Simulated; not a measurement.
# Ni2O, a composed functional: a self-consistent calculation at fixed positions

Program: an electronic-structure code (development build), plane waves with its own PAW datasets. The cell is a known structure type with other elements put in, at an estimated volume. It was generated, and needn't be a real material.

## Input

Lengths are in Å, energies in eV and positions fractional. Keys for the starting density, mixing and convergence are left out.

```yaml
crystal:
  lattice:
    - [2.673842, 0.0, 0.0]
    - [-1.336921, 2.31562, 0.0]
    - [0.0, 0.0, 4.358272]
  atoms:
    - { symbol: Ni, position: [0.33333, 0.66667, 0.261] }
    - { symbol: Ni, position: [0.66667, 0.33333, 0.796] }
    - { symbol: O, position: [0.0, 0.0, 0.028] }
kpoints:
  mp_grid: { grid: [5, 5, 3], shift: [0, 0, 0] }
magnetization:
  spin_polarized: false
scf:
  occupations: { method: fermi_dirac }
hamiltonian:
  pseudopotentials: { kind: paw }
  xc: { exchange: pbesol, correlation: pbesol, exx: { coeff: 0.238 } }
basis:
  ecutwfc: 420
```

## Result

The hybrid ran on the mesh above. Its free energy and density were then corrected to a 8×8×4 mesh, by adding the change that a PBEsol run showed between the two meshes.

- Free energy: -12184.5186 eV per cell, -4061.5062 eV per atom (its zero depends on the PAW datasets)
- Valence electrons: 42
- k-points at the start of the run: 12
- Spin: not polarised

Electrons near each atom are the smooth valence density's integral over a sphere (radii in Å: Ni 1.38, O 0.95). The spheres may overlap, only waves up to 11 Å⁻¹ are summed, and the values aren't ionic charges.

| Atom | Electrons |
|---|---|
| Ni 1 | 18.69 |
| Ni 2 | 18.70 |
| O 3 | 5.98 |

Long-wave Fourier components of the smooth valence density, as its integral over the cell times exp(-iG·r), in electrons:

| h k l | d, Å | Re | Im |
|---|---|---|---|
| 0 0 1 | 4.358 | 8.30 | -1.49 |
| 0 1 0 | 2.316 | -8.21 | 0.00 |
| 1 0 0 | 2.316 | -8.21 | 0.00 |
| 1 -1 0 | 2.316 | -8.21 | 0.00 |
| 0 0 2 | 2.179 | -17.4 | 6.54 |
| 0 1 1 | 2.045 | 20.0 | -3.62 |
| 0 1 -1 | 2.045 | -16.3 | -2.96 |
| 1 0 1 | 2.045 | -16.3 | 2.96 |
| 1 0 -1 | 2.045 | 20.0 | 3.62 |
| 1 -1 1 | 2.045 | 20.0 | -3.62 |
| 1 -1 -1 | 2.045 | -16.3 | -2.96 |
| 0 1 2 | 1.587 | 12.6 | -4.72 |
| 0 1 -2 | 1.587 | 6.58 | 2.45 |
| 1 0 2 | 1.587 | 6.58 | -2.45 |

This state isn't known to be the ground state.
